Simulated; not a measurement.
# Ta4Te4Se4Ga, a composed functional: a self-consistent calculation at fixed positions

Program: an electronic-structure code (development build), plane waves with its own PAW datasets. The cell is disordered. It was generated, and needn't be a real material.

## Input

Lengths are in Å, energies in eV and positions fractional. Keys for the starting density, mixing and convergence are left out.

```yaml
crystal:
  lattice:
    - [6.157626, 0.843355, -0.80127]
    - [-0.51877, 6.4816, -0.936193]
    - [-1.010269, -0.458633, 9.120814]
  atoms:
    - { symbol: Ta, position: [0.532827, 0.706283, 0.306299] }
    - { symbol: Ta, position: [0.905163, 0.418509, 0.531971] }
    - { symbol: Ta, position: [0.990962, 0.031385, 0.119645] }
    - { symbol: Ta, position: [0.044096, 0.90058, 0.472661] }
    - { symbol: Te, position: [0.608511, 0.380078, 0.015876] }
    - { symbol: Te, position: [0.396701, 0.183645, 0.402841] }
    - { symbol: Te, position: [0.72658, 0.123665, 0.717933] }
    - { symbol: Te, position: [0.104643, 0.782243, 0.806158] }
    - { symbol: Se, position: [0.03266, 0.405305, 0.951823] }
    - { symbol: Se, position: [0.44886, 0.533627, 0.647699] }
    - { symbol: Se, position: [0.097138, 0.485896, 0.264138] }
    - { symbol: Se, position: [0.545508, 0.814981, 0.993911] }
    - { symbol: Ga, position: [0.279287, 0.20897, 0.751576] }
kpoints:
  mp_grid: { grid: [3, 3, 2], shift: [0.5, 0.5, 0.5] }
magnetization:
  spin_polarized: false
scf:
  occupations: { method: fermi_dirac }
  lower_state_search: "off"
hamiltonian:
  pseudopotentials: { kind: paw }
  xc:
    exchange: { pbe: { weight: 1.0, kappa: 0.688, mu: 0.2717 } }
    correlation: lyp
basis:
  ecutwfc: 420
```

## Result

- Free energy: -93777.3370 eV per cell, -7213.6413 eV per atom (its zero depends on the PAW datasets)
- Energy extrapolated to zero smearing: -93777.0990 eV per cell
- Valence electrons: 193
- k-points at the start of the run: 9
- Spin: not polarised

Electrons near each atom are the smooth valence density's integral over a sphere (radii in Å: Ta 1.40, Te 1.40, Se 1.40, Ga 1.40). The spheres may overlap, only waves up to 11 Å⁻¹ are summed, and the values aren't ionic charges.

| Atom | Electrons |
|---|---|
| Ta 1 | 10.67 |
| Ta 2 | 10.70 |
| Ta 3 | 10.67 |
| Ta 4 | 10.71 |
| Te 5 | 14.02 |
| Te 6 | 14.00 |
| Te 7 | 14.04 |
| Te 8 | 14.03 |
| Se 9 | 14.88 |
| Se 10 | 14.86 |
| Se 11 | 14.90 |
| Se 12 | 14.85 |
| Ga 13 | 11.85 |

Long-wave Fourier components of the smooth valence density, as its integral over the cell times exp(-iG·r), in electrons:

| h k l | d, Å | Re | Im |
|---|---|---|---|
| 0 0 1 | 8.786 | 5.37 | 14.1 |
| 0 1 0 | 6.457 | -16.6 | -13.4 |
| 1 0 0 | 6.078 | 2.84 | -11.5 |
| 0 1 -1 | 5.684 | -10.5 | 0.24 |
| 1 0 -1 | 5.652 | 2.68 | 14.0 |
| 0 1 1 | 4.827 | 5.53 | 9.50 |
| 1 1 -1 | 4.577 | 10.5 | -31.4 |
| 1 0 1 | 4.529 | 1.43 | 6.71 |
| 1 1 0 | 4.495 | 2.41 | 1.16 |
| 0 0 2 | 4.393 | 2.79 | 6.90 |
| 1 -1 0 | 4.359 | -0.70 | 8.05 |
| 1 0 -2 | 4.034 | -20.9 | 15.0 |
| 1 -1 -1 | 3.989 | -15.4 | 17.9 |
| 0 1 -2 | 3.958 | 2.02 | -5.69 |

This state isn't known to be the ground state.
